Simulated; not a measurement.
# Sc2P2O8, PBE: a self-consistent calculation at fixed positions

Program: an electronic-structure code (development build), plane waves with its own PAW datasets. The cell is strained, with displaced atoms. It was generated, and needn't be a real material.

## Input

Lengths are in Å, energies in eV and positions fractional. Keys for the starting density, mixing and convergence are left out.

```yaml
crystal:
  lattice:
    - [-3.290379, 3.310908, 2.913522]
    - [3.324616, -3.339698, 2.98507]
    - [3.281604, 3.330923, -2.946204]
  atoms:
    - { symbol: Sc, position: [0.85074, 0.125546, 0.740616] }
    - { symbol: Sc, position: [0.137971, 0.913466, 0.261266] }
    - { symbol: P, position: [0.615985, 0.373929, 0.265314] }
    - { symbol: P, position: [0.388293, 0.657315, 0.772765] }
    - { symbol: O, position: [0.616244, 0.227913, 0.469324] }
    - { symbol: O, position: [0.225456, 0.311299, 0.584688] }
    - { symbol: O, position: [0.27298, 0.185244, 0.04811] }
    - { symbol: O, position: [0.185347, 0.621682, 0.921153] }
    - { symbol: O, position: [0.38517, 0.811838, 0.587451] }
    - { symbol: O, position: [0.808899, 0.391744, 0.081777] }
    - { symbol: O, position: [0.716216, 0.804939, 0.936226] }
    - { symbol: O, position: [0.800209, 0.777231, 0.433511] }
kpoints:
  mp_grid: { grid: [4, 4, 4], shift: [0.0, 0.5, 0.0] }
magnetization:
  spin_polarized: false
scf:
  occupations: { method: fermi_dirac }
  lower_state_search: "off"
hamiltonian:
  pseudopotentials: { kind: paw }
  xc: pbe
basis:
  ecutwfc: 420
```

## Result

- Free energy: -10335.2027 eV per cell, -861.2669 eV per atom (its zero depends on the PAW datasets)
- Energy extrapolated to zero smearing: -10335.2027 eV per cell
- Valence electrons: 80
- k-points at the start of the run: 32
- Spin: not polarised

Electrons near each atom are the smooth valence density's integral over a sphere (radii in Å: Sc 1.40, P 1.39, O 0.95). The spheres may overlap, only waves up to 11 Å⁻¹ are summed, and the values aren't ionic charges.

| Atom | Electrons |
|---|---|
| Sc 1 | 9.93 |
| Sc 2 | 9.73 |
| P 3 | 8.02 |
| P 4 | 10.28 |
| O 5 | 5.91 |
| O 6 | 5.92 |
| O 7 | 5.89 |
| O 8 | 5.93 |
| O 9 | 5.97 |
| O 10 | 5.79 |
| O 11 | 6.02 |
| O 12 | 5.73 |

Long-wave Fourier components of the smooth valence density, as the integral over the cell of the density times exp(-iG·r), in electrons:

| h k l | d, Å | Re | Im |
|---|---|---|---|
| 1 -1 0 | 4.690 | 0.43 | 0.45 |
| 0 0 1 | 4.678 | -0.84 | 2.83 |
| 0 1 -1 | 4.432 | -5.56 | 2.22 |
| 0 1 0 | 4.425 | 6.62 | -0.72 |
| 1 0 0 | 4.389 | 2.42 | 0.17 |
| 1 0 -1 | 4.374 | 6.60 | 1.17 |
| 1 -1 1 | 3.321 | -24.5 | -3.78 |
| 1 -1 -1 | 3.303 | 23.2 | 3.16 |
| 1 1 -1 | 2.949 | 1.14 | -2.91 |
| 1 -2 1 | 2.668 | 1.71 | -1.97 |
| 1 -2 0 | 2.662 | 9.04 | -2.01 |
| 0 1 -2 | 2.652 | 4.59 | -1.30 |
| 0 1 1 | 2.648 | -3.73 | -0.01 |
| 1 0 1 | 2.645 | 3.86 | -2.39 |

This state isn't known to be the ground state.
